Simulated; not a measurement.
# C2Nd, PBE: a self-consistent calculation at fixed positions

Program: an electronic-structure code (development build), plane waves with its own PAW datasets. The cell is a known structure type with other elements put in, then strained and with its atoms displaced. It was generated, and needn't be a real material.

## Input

Lengths are in Å, energies in eV and positions fractional. Keys for the starting density, mixing and convergence are left out.

```yaml
crystal:
  lattice:
    - [-0.000237, 3.701273, 0.029554]
    - [3.704606, -0.000237, 0.000319]
    - [1.851915, 1.825584, -3.114266]
  atoms:
    - { symbol: C, position: [0.412155, 0.401775, 0.20238] }
    - { symbol: C, position: [0.597585, 0.606711, 0.753534] }
    - { symbol: Nd, position: [0.005712, 0.011809, 0.005746] }
kpoints:
  mp_grid: { grid: [6, 6, 6], shift: [0.5, 0.0, 0.0] }
magnetization:
  spin_polarized: false
scf:
  occupations: { method: fermi_dirac }
  lower_state_search: "off"
hamiltonian:
  pseudopotentials: { kind: paw }
  xc: pbe
basis:
  ecutwfc: 420
```

## Result

- Free energy: -7831.6562 eV per cell, -2610.5521 eV per atom (its zero depends on the PAW datasets)
- Energy extrapolated to zero smearing: -7831.4458 eV per cell
- Valence electrons: 22
- k-points at the start of the run: 108
- Spin: not polarised

Electrons near each atom are the smooth valence density's integral over a sphere (radii in Å: C 1.06, Nd 1.40). The spheres may overlap, only waves up to 11 Å⁻¹ are summed, and the values aren't ionic charges.

| Atom | Electrons |
|---|---|
| C 1 | 3.99 |
| C 2 | 4.02 |
| Nd 3 | 11.62 |

Long-wave Fourier components of the smooth valence density, as its integral over the cell times exp(-iG·r), in electrons:

| h k l | d, Å | Re | Im |
|---|---|---|---|
| 1 0 0 | 3.208 | 2.88 | -0.12 |
| 0 1 0 | 3.188 | 3.02 | -0.42 |
| 0 1 1 | 3.188 | 3.44 | -1.18 |
| 1 0 1 | 3.163 | 3.65 | -0.87 |
| 0 0 1 | 3.129 | 7.39 | -0.17 |
| 1 -1 0 | 2.618 | 9.43 | 0.19 |
| 1 1 1 | 2.618 | 9.29 | -0.45 |
| 1 1 0 | 2.019 | 3.97 | -0.41 |
| 1 -1 -1 | 2.019 | 3.68 | 0.16 |
| 1 -1 1 | 1.997 | 3.31 | 0.04 |
| 1 1 2 | 1.997 | 2.96 | -0.58 |
| 0 2 1 | 1.852 | 4.38 | -0.28 |
| 2 0 1 | 1.851 | 4.35 | -0.11 |
| 1 0 -1 | 1.830 | 3.13 | -0.14 |

This state isn't known to be the ground state.
